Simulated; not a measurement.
# Ce4Ag4O4, a composed functional +U: a self-consistent calculation at fixed positions

Program: an electronic-structure code (development build), plane waves with its own PAW datasets. The cell is a known structure type with other elements put in, at an estimated volume. It was generated, and needn't be a real material.

## Input

Lengths are in Å, energies in eV and positions fractional. Keys for the starting density, mixing and convergence are left out.

```yaml
crystal:
  lattice:
    - [0.0, 0.0, 4.940374]
    - [5.113325, -5.113325, 2.470187]
    - [5.113325, 5.113325, -2.470187]
  atoms:
    - { symbol: Ce, position: [0.7615, 0.1615, 0.1615] }
    - { symbol: Ce, position: [0.077, 0.1615, 0.8385] }
    - { symbol: Ce, position: [0.7615, 0.8385, 0.8385] }
    - { symbol: Ce, position: [0.4, 0.8385, 0.1615] }
    - { symbol: Ag, position: [0.0947, 0.5, 0.1894] }
    - { symbol: Ag, position: [0.4053, 0.1894, 0.5] }
    - { symbol: Ag, position: [0.4053, 0.5, 0.8106] }
    - { symbol: Ag, position: [0.0947, 0.8106, 0.5] }
    - { symbol: O, position: [0.2607, 0.806, 0.806] }
    - { symbol: O, position: [0.9333, 0.806, 0.194] }
    - { symbol: O, position: [0.2607, 0.194, 0.194] }
    - { symbol: O, position: [0.5453, 0.194, 0.806] }
kpoints:
  mp_grid: { grid: [4, 3, 3], shift: [0.0, 0.0, 0.0] }
magnetization:
  spin_polarized: false
scf:
  occupations: { method: fermi_dirac, width: 0.0365 }
hamiltonian:
  pseudopotentials: { kind: paw }
  xc: { exchange: r2scan, correlation: pbe }
  hubbard:
    projectors: all-electron-ortho-atomic
    sites:
      - { species: Ag, l: d, u_eff: 1.76 }
      - { species: O, l: p, u_eff: 2.69 }
basis:
  ecutwfc: 500
```

## Result

- Free energy: -59042.1252 eV per cell, -4920.1771 eV per atom (its zero depends on the PAW datasets)
- Energy extrapolated to zero smearing: -59042.0866 eV per cell
- Valence electrons: 148
- k-points at the start of the run: 14
- Spin: not polarised

Electrons near each atom are the smooth valence density's integral over a sphere (radii in Å: Ce 1.40, Ag 1.40, O 0.95). The spheres may overlap, only waves up to 11 Å⁻¹ are summed, and the values aren't ionic charges.

| Atom | Electrons |
|---|---|
| Ce 1 | 9.32 |
| Ce 2 | 9.32 |
| Ce 3 | 9.32 |
| Ce 4 | 9.32 |
| Ag 5 | 18.03 |
| Ag 6 | 18.03 |
| Ag 7 | 18.03 |
| Ag 8 | 18.03 |
| O 9 | 5.72 |
| O 10 | 5.72 |
| O 11 | 5.72 |
| O 12 | 5.72 |

Eigenvalues of the Hubbard occupation matrices (for one spin):

- Ag 5 4d: 0.96 0.99 0.99 0.99 0.99
- Ag 6 4d: 0.96 0.99 0.99 0.99 0.99
- Ag 7 4d: 0.96 0.99 0.99 0.99 0.99
- Ag 8 4d: 0.96 0.99 0.99 0.99 0.99
- O 9 2p: 0.82 0.83 0.85
- O 10 2p: 0.82 0.83 0.85
- O 11 2p: 0.82 0.83 0.85
- O 12 2p: 0.82 0.83 0.85

Long-wave Fourier components of the smooth valence density, as its integral over the cell times exp(-iG·r), in electrons:

| h k l | d, Å | Re | Im |
|---|---|---|---|
| 0 0 1 | 7.231 | 6.78 | 0.00 |
| 0 1 0 | 7.231 | 6.78 | 0.00 |
| 0 1 1 | 5.113 | -12.4 | 0.00 |
| 0 1 -1 | 5.113 | -12.4 | 0.00 |
| 1 0 0 | 4.449 | 0.72 | -34.9 |
| 1 0 -1 | 4.449 | 0.72 | 34.9 |
| 1 1 0 | 4.449 | 0.72 | 34.9 |
| 1 1 -1 | 4.449 | 0.72 | -34.9 |
| 0 0 2 | 3.616 | -17.0 | 0.00 |
| 0 2 0 | 3.616 | -17.0 | 0.00 |
| 1 0 1 | 3.356 | 0.37 | -11.6 |
| 1 0 -2 | 3.356 | 0.37 | 11.6 |
| 1 1 1 | 3.356 | 0.37 | 11.6 |
| 1 1 -2 | 3.356 | 0.37 | -11.6 |

This state isn't known to be the ground state.
